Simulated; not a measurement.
# P2SrH2, PBE: a self-consistent calculation at fixed positions

Program: an electronic-structure code (development build), plane waves with its own PAW datasets. The cell is a known structure type with other elements put in, at an estimated volume. It was generated, and needn't be a real material.

## Input

Lengths are in Å, energies in eV and positions fractional. Keys for the starting density, mixing and convergence are left out.

```yaml
crystal:
  lattice:
    - [0.0, 3.662545, 0.0]
    - [3.662545, 0.0, 0.0]
    - [1.831272, 1.831272, -5.603868]
  atoms:
    - { symbol: P, position: [0.3525, 0.3525, 0.295] }
    - { symbol: P, position: [0.6475, 0.6475, 0.705] }
    - { symbol: Sr, position: [0.0, 0.0, 0.0] }
    - { symbol: H, position: [0.75, 0.25, 0.5] }
    - { symbol: H, position: [0.25, 0.75, 0.5] }
kpoints:
  mp_grid: { grid: [5, 5, 3], shift: [0.5, 0.5, 0.0] }
magnetization:
  spin_polarized: false
scf:
  occupations: { method: fermi_dirac, width: 0.1064 }
  lower_state_search: "off"
hamiltonian:
  pseudopotentials: { kind: paw }
  xc: pbe
basis:
  ecutwfc: 420
```

## Result

- Free energy: -5085.3246 eV per cell, -1017.0649 eV per atom (its zero depends on the PAW datasets)
- Energy extrapolated to zero smearing: -5085.2576 eV per cell
- Valence electrons: 22
- k-points at the start of the run: 24
- Spin: not polarised

Electrons near each atom are the smooth valence density's integral over a sphere (radii in Å: P 1.39, Sr 1.40, H 0.66). The spheres may overlap, only waves up to 11 Å⁻¹ are summed, and the values aren't ionic charges.

| Atom | Electrons |
|---|---|
| P 1 | 4.23 |
| P 2 | 4.23 |
| Sr 3 | 8.14 |
| H 4 | 0.48 |
| H 5 | 0.48 |

Long-wave Fourier components of the smooth valence density, as its integral over the cell times exp(-iG·r), in electrons:

| h k l | d, Å | Re | Im |
|---|---|---|---|
| 0 0 1 | 5.604 | 3.84 | 0.00 |
| 0 1 0 | 3.481 | 2.59 | 0.00 |
| 0 1 1 | 3.481 | 2.59 | 0.00 |
| 1 0 0 | 3.481 | 2.59 | 0.00 |
| 1 0 1 | 3.481 | 2.59 | 0.00 |
| 0 0 2 | 2.802 | 2.80 | 0.00 |
| 0 1 2 | 2.615 | 6.08 | 0.00 |
| 1 0 2 | 2.615 | 6.08 | 0.00 |
| 0 1 -1 | 2.615 | 6.08 | 0.00 |
| 1 0 -1 | 2.615 | 6.08 | 0.00 |
| 1 1 1 | 2.590 | 5.07 | 0.00 |
| 1 -1 0 | 2.590 | 5.06 | 0.00 |
| 1 1 0 | 2.351 | 3.76 | 0.00 |
| 1 1 2 | 2.351 | 3.77 | 0.00 |

This state isn't known to be the ground state.
